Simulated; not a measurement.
# K2Se3Nb2, PBE: a self-consistent calculation at fixed positions

Program: an electronic-structure code (development build), plane waves with its own PAW datasets. The cell is a crystal's, with a point defect. It was generated, and needn't be a real material.

## Input

Lengths are in Å, energies in eV and positions fractional. Keys for the starting density, mixing and convergence are left out.

```yaml
crystal:
  lattice:
    - [3.481547, 0.032505, -0.014652]
    - [-1.712623, 2.998746, 0.041664]
    - [-0.071745, 0.194146, 17.450136]
  atoms:
    - { symbol: K, position: [0.940522, 0.933519, 0.006691] }
    - { symbol: K, position: [0.024564, 0.016729, 0.502764] }
    - { symbol: Se, position: [0.34581, 0.628294, 0.144251] }
    - { symbol: Se, position: [0.756342, 0.312978, 0.646003] }
    - { symbol: Se, position: [0.351368, 0.690693, 0.344514] }
    - { symbol: Nb, position: [0.941002, 0.926341, 0.23715] }
    - { symbol: Nb, position: [0.030807, 0.985054, 0.75416] }
kpoints:
  mp_grid: { grid: [6, 6, 1], shift: [0.5, 0.5, 0.5] }
magnetization:
  spin_polarized: false
scf:
  occupations: { method: fermi_dirac }
  lower_state_search: "off"
hamiltonian:
  pseudopotentials: { kind: paw }
  xc: pbe
basis:
  ecutwfc: 420
```

## Result

- Free energy: -28589.9894 eV per cell, -4084.2842 eV per atom (its zero depends on the PAW datasets)
- Energy extrapolated to zero smearing: -28589.9453 eV per cell
- Valence electrons: 92
- k-points at the start of the run: 18
- Spin: not polarised

Electrons near each atom are the smooth valence density's integral over a sphere (radii in Å: K 1.40, Se 1.40, Nb 1.40). The spheres may overlap, only waves up to 11 Å⁻¹ are summed, and the values aren't ionic charges.

| Atom | Electrons |
|---|---|
| K 1 | 7.90 |
| K 2 | 7.89 |
| Se 3 | 15.30 |
| Se 4 | 15.07 |
| Se 5 | 15.07 |
| Nb 6 | 11.34 |
| Nb 7 | 10.94 |

Long-wave Fourier components of the smooth valence density, as its integral over the cell times exp(-iG·r), in electrons:

| h k l | d, Å | Re | Im |
|---|---|---|---|
| 0 0 1 | 17.446 | -7.35 | -13.2 |
| 0 0 2 | 8.723 | -20.7 | -17.6 |
| 0 0 3 | 5.815 | 10.7 | -4.25 |
| 0 0 4 | 4.362 | -1.99 | 3.97 |
| 0 0 5 | 3.489 | 1.30 | 11.5 |
| 1 0 0 | 3.039 | 10.4 | -4.68 |
| 0 1 0 | 3.014 | 6.56 | 13.2 |
| 1 0 1 | 2.996 | -19.3 | 6.19 |
| 1 0 -1 | 2.992 | 19.0 | -15.2 |
| 1 -1 0 | 2.990 | 4.84 | 13.2 |
| 0 1 1 | 2.981 | 25.2 | 14.4 |
| 0 1 -1 | 2.959 | -24.5 | 1.83 |
| 1 -1 -1 | 2.956 | -11.4 | 5.74 |
| 1 -1 1 | 2.938 | 28.6 | 1.63 |

This state isn't known to be the ground state.
